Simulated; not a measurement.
# YB2, a composed functional: a self-consistent calculation at fixed positions

Program: an electronic-structure code (development build), plane waves with its own PAW datasets. The cell is a known structure type with other elements put in, at an estimated volume. It was generated, and needn't be a real material.

## Input

Lengths are in Å, energies in eV and positions fractional. Keys for the starting density, mixing and convergence are left out.

```yaml
crystal:
  lattice:
    - [3.431801, 0.0, 0.0]
    - [-1.715901, 2.972029, 0.0]
    - [0.0, 0.0, 3.709571]
  atoms:
    - { symbol: "Y", position: [0.0, 0.0, 0.0] }
    - { symbol: B, position: [0.3333, 0.6667, 0.5] }
    - { symbol: B, position: [0.6666, 0.3333, 0.5] }
kpoints:
  mp_grid: { grid: [4, 4, 3], shift: [0, 0, 0] }
magnetization:
  spin_polarized: false
scf:
  occupations: { method: fermi_dirac, width: 0.0195 }
hamiltonian:
  pseudopotentials: { kind: paw }
  xc:
    exchange: pbe
    correlation: pbe
    exx: { coeff: 0.283, omega: 0.316 }
basis:
  ecutwfc: 420
```

## Result

The hybrid ran on the mesh above. Its free energy and density were then corrected to a 6×6×5 mesh, by adding the change that a PBE run showed between the two meshes.

- Free energy: -4165.0868 eV per cell, -1388.3623 eV per atom (its zero depends on the PAW datasets)
- Valence electrons: 17
- k-points at the start of the run: 14
- Spin: not polarised

Electrons near each atom are the smooth valence density's integral over a sphere (radii in Å: Y 1.40, B 1.15). The spheres may overlap, only waves up to 11 Å⁻¹ are summed, and the values aren't ionic charges.

| Atom | Electrons |
|---|---|
| Y 1 | 9.06 |
| B 2 | 2.83 |
| B 3 | 2.83 |

Long-wave Fourier components of the smooth valence density, as its integral over the cell times exp(-iG·r), in electrons:

| h k l | d, Å | Re | Im |
|---|---|---|---|
| 0 0 1 | 3.710 | 2.93 | 0.00 |
| 0 1 0 | 2.972 | 3.80 | 0.00 |
| 1 0 0 | 2.972 | 3.79 | 0.00 |
| 1 -1 0 | 2.972 | 3.79 | 0.00 |
| 0 1 1 | 2.319 | 4.50 | 0.00 |
| 0 1 -1 | 2.319 | 4.50 | 0.00 |
| 1 0 1 | 2.319 | 4.50 | 0.00 |
| 1 0 -1 | 2.319 | 4.50 | 0.00 |
| 1 -1 1 | 2.319 | 4.50 | 0.00 |
| 1 -1 -1 | 2.319 | 4.50 | 0.00 |
| 0 0 2 | 1.855 | 2.88 | 0.00 |
| 1 1 0 | 1.716 | 2.25 | 0.00 |
| 1 -2 0 | 1.716 | 2.25 | 0.00 |
| 2 -1 0 | 1.716 | 2.25 | 0.00 |

This state isn't known to be the ground state.
